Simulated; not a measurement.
# Y3Mo2Si4C2, a composed functional: a self-consistent calculation at fixed positions

Program: an electronic-structure code (development build), plane waves with its own PAW datasets. The cell is a crystal's, with a point defect. It was generated, and needn't be a real material.

## Input

Lengths are in Å, energies in eV and positions fractional. Keys for the starting density, mixing and convergence are left out.

```yaml
crystal:
  lattice:
    - [6.893352, 0.163648, 0.116633]
    - [0.163648, 7.194539, 0.124156]
    - [0.070394, 0.074935, 4.251937]
  atoms:
    - { symbol: "Y", position: [0.175965, 0.678552, 0.503373] }
    - { symbol: "Y", position: [0.826236, 0.315029, 0.486245] }
    - { symbol: "Y", position: [0.68129, 0.817243, 0.496848] }
    - { symbol: Mo, position: [0.009378, 0.00496, 0.005206] }
    - { symbol: Mo, position: [0.499175, 0.502571, 0.012733] }
    - { symbol: Si, position: [0.63215, 0.122744, 0.002749] }
    - { symbol: Si, position: [0.879129, 0.626497, 0.998743] }
    - { symbol: Si, position: [0.379929, 0.880084, 0.004756] }
    - { symbol: Si, position: [0.128478, 0.373587, 0.001345] }
    - { symbol: C, position: [0.99768, 0.994634, 0.491937] }
    - { symbol: C, position: [0.497628, 0.499255, 0.505279] }
kpoints:
  mp_grid: { grid: [3, 3, 4], shift: [0.5, 0.5, 0.0] }
magnetization:
  spin_polarized: false
scf:
  occupations: { method: methfessel_paxton, width: 0.015 }
  lower_state_search: "off"
hamiltonian:
  pseudopotentials: { kind: paw }
  xc: { exchange: r2scan, correlation: pbe }
total_charge: 2
basis:
  ecutwfc: 500
```

## Result

- Free energy: -24593.5950 eV per cell, -2235.7814 eV per atom (its zero depends on the PAW datasets)
- Energy extrapolated to zero smearing: -24593.5951 eV per cell
- Valence electrons: 83
- k-points at the start of the run: 19
- Spin: not polarised

Electrons near each atom are the smooth valence density's integral over a sphere (radii in Å: Y 1.40, Mo 1.40, Si 1.40, C 1.06). The spheres may overlap, only waves up to 11 Å⁻¹ are summed, and the values aren't ionic charges.

| Atom | Electrons |
|---|---|
| Y 1 | 8.84 |
| Y 2 | 8.82 |
| Y 3 | 8.81 |
| Mo 4 | 12.49 |
| Mo 5 | 12.46 |
| Si 6 | 3.15 |
| Si 7 | 3.37 |
| Si 8 | 3.19 |
| Si 9 | 3.11 |
| C 10 | 3.64 |
| C 11 | 3.62 |

Long-wave Fourier components of the smooth valence density, as its integral over the cell times exp(-iG·r), in electrons:

| h k l | d, Å | Re | Im |
|---|---|---|---|
| 0 1 0 | 7.186 | -3.79 | 8.22 |
| 1 0 0 | 6.885 | 4.53 | 7.55 |
| 1 1 0 | 5.089 | 25.6 | -0.70 |
| 1 -1 0 | 4.862 | 12.9 | 6.31 |
| 0 0 1 | 4.248 | 0.86 | -1.96 |
| 0 1 1 | 3.712 | 2.21 | -5.64 |
| 1 0 1 | 3.669 | -2.33 | -6.04 |
| 0 1 -1 | 3.604 | 3.17 | -5.93 |
| 0 2 0 | 3.593 | 11.1 | 3.54 |
| 1 0 -1 | 3.564 | -3.59 | -6.06 |
| 2 0 0 | 3.443 | 11.5 | -5.02 |
| 1 1 1 | 3.341 | 6.90 | -2.20 |
| 1 2 0 | 3.247 | -9.91 | -6.29 |
| 1 -1 -1 | 3.199 | 15.9 | -3.66 |

This state isn't known to be the ground state.
